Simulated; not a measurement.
# Ti2O4, PBE0: a self-consistent calculation at fixed positions

Program: an electronic-structure code (development build), plane waves with its own PAW datasets. The cell is strained, with displaced atoms. It was generated, and needn't be a real material.

## Input

Lengths are in Å, energies in eV and positions fractional. Keys for the starting density, mixing and convergence are left out.

```yaml
crystal:
  lattice:
    - [-1.96281043, 1.93643521, 4.83343032]
    - [1.91199012, -1.93843685, 4.81402605]
    - [1.92934695, 1.90497336, -4.83422592]
  atoms:
    - { symbol: Ti, position: [0.9869989, 0.98798024, 0.98270575], spin: 1.0 }
    - { symbol: Ti, position: [0.75296498, 0.22970719, 0.50874645], spin: 1.0 }
    - { symbol: O, position: [0.18699413, 0.18599201, 0.00525049], spin: 0.0 }
    - { symbol: O, position: [0.93125111, 0.42199094, 0.49619705], spin: 0.0 }
    - { symbol: O, position: [0.5690378, 0.07295754, 0.49438466], spin: 0.0 }
    - { symbol: O, position: [0.82800968, 0.84431441, 0.03761037], spin: 0.0 }
kpoints:
  mp_grid: { grid: [3, 3, 4], shift: [0, 0, 0] }
magnetization:
  spin_polarized: true
scf:
  occupations: { method: gaussian, width: 0.1047 }
hamiltonian:
  pseudopotentials: { kind: paw }
  xc: pbe0
basis:
  ecutwfc: 420
```

## Result

The hybrid ran on the mesh above. Its free energy and density were then corrected to a 5×5×7 mesh, by adding the change that a PBE run showed between the two meshes.

- Free energy: -7273.1304 eV per cell, -1212.1884 eV per atom (its zero depends on the PAW datasets)
- Valence electrons: 48
- k-points at the start of the run: 19
- Spin: collinear, with every site's spin moment under 0.01 μB

Electrons near each atom are the smooth valence density's integral over a sphere (radii in Å: Ti 1.40, O 0.95). The spheres may overlap, only waves up to 11 Å⁻¹ are summed, and the values aren't ionic charges.

| Atom | Electrons |
|---|---|
| Ti 1 | 12.25 |
| Ti 2 | 12.98 |
| O 3 | 5.89 |
| O 4 | 5.84 |
| O 5 | 6.04 |
| O 6 | 5.88 |

Long-wave Fourier components of the smooth valence density, as its integral over the cell times exp(-iG·r), in electrons:

| h k l | d, Å | Re | Im |
|---|---|---|---|
| 1 1 -1 | 4.824 | -0.56 | -1.07 |
| 1 0 -1 | 3.581 | 11.4 | -12.2 |
| 0 1 -1 | 3.569 | 10.5 | 12.3 |
| 1 0 0 | 3.568 | 12.4 | 12.6 |
| 0 1 0 | 3.555 | 13.7 | -12.3 |
| 1 -1 0 | 2.740 | 0.04 | 1.56 |
| 0 0 1 | 2.692 | -0.16 | -0.28 |
| 2 1 -2 | 2.478 | -2.86 | -2.28 |
| 1 2 -2 | 2.466 | 0.83 | 1.96 |
| 2 1 -1 | 2.465 | -0.58 | 2.91 |
| 1 2 -1 | 2.453 | -3.43 | -0.48 |
| 2 2 -2 | 2.412 | 8.50 | 2.49 |
| 2 0 -1 | 2.390 | 1.47 | 0.36 |
| 0 2 -1 | 2.375 | 2.24 | 2.31 |

This state isn't known to be the ground state. A hybrid can settle in a wrong state on a partly filled d or f shell, so these values are doubtful.
